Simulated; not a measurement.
# F2S2Ho2, PBE: a self-consistent calculation at fixed positions

Program: an electronic-structure code (development build), plane waves with its own PAW datasets. The cell is disordered. It was generated, and needn't be a real material.

## Input

Lengths are in Å, energies in eV and positions fractional. Keys for the starting density, mixing and convergence are left out.

```yaml
crystal:
  lattice:
    - [4.89543, -0.781497, -0.798695]
    - [0.791867, 4.427012, 1.156743]
    - [0.223594, -0.188855, 4.704048]
  atoms:
    - { symbol: F, position: [0.983784, 0.76302, 0.573735] }
    - { symbol: F, position: [0.531225, 0.034942, 0.227142] }
    - { symbol: S, position: [0.594383, 0.264959, 0.550902] }
    - { symbol: S, position: [0.052584, 0.0102, 0.867461] }
    - { symbol: Ho, position: [0.531381, 0.693815, 0.874581] }
    - { symbol: Ho, position: [0.068662, 0.357134, 0.293076] }
kpoints:
  mp_grid: { grid: [4, 4, 4], shift: [0.5, 0.5, 0.5] }
magnetization:
  spin_polarized: false
scf:
  occupations: { method: fermi_dirac }
  lower_state_search: "off"
hamiltonian:
  pseudopotentials: { kind: paw }
  xc: pbe
basis:
  ecutwfc: 420
```

## Result

- Free energy: -26058.7765 eV per cell, -4343.1294 eV per atom (its zero depends on the PAW datasets)
- Energy extrapolated to zero smearing: -26058.1095 eV per cell
- Valence electrons: 68
- k-points at the start of the run: 32
- Spin: not polarised

Electrons near each atom are the smooth valence density's integral over a sphere (radii in Å: F 0.96, S 1.32, Ho 1.40). The spheres may overlap, only waves up to 11 Å⁻¹ are summed, and the values aren't ionic charges.

| Atom | Electrons |
|---|---|
| F 1 | 6.69 |
| F 2 | 6.67 |
| S 3 | 5.42 |
| S 4 | 5.39 |
| Ho 5 | 18.88 |
| Ho 6 | 18.91 |

Long-wave Fourier components of the smooth valence density, as its integral over the cell times exp(-iG·r), in electrons:

| h k l | d, Å | Re | Im |
|---|---|---|---|
| 1 0 0 | 4.993 | -0.67 | -0.88 |
| 0 0 1 | 4.574 | 1.43 | -3.20 |
| 0 1 0 | 4.531 | -5.68 | 2.96 |
| 0 1 1 | 3.639 | -22.1 | 13.2 |
| 1 0 -1 | 3.562 | -8.21 | 14.7 |
| 1 1 0 | 3.358 | -11.3 | -11.7 |
| 1 -1 0 | 3.353 | 0.97 | 17.1 |
| 1 0 1 | 3.211 | -21.5 | -12.2 |
| 1 -1 -1 | 3.062 | -0.99 | -4.30 |
| 0 1 -1 | 2.918 | 22.9 | 7.50 |
| 1 1 1 | 2.833 | 7.44 | 5.17 |
| 1 1 -1 | 2.596 | 0.61 | -31.2 |
| 2 0 0 | 2.497 | 30.0 | -17.2 |
| 1 -1 1 | 2.448 | 12.1 | 22.4 |

This state isn't known to be the ground state.
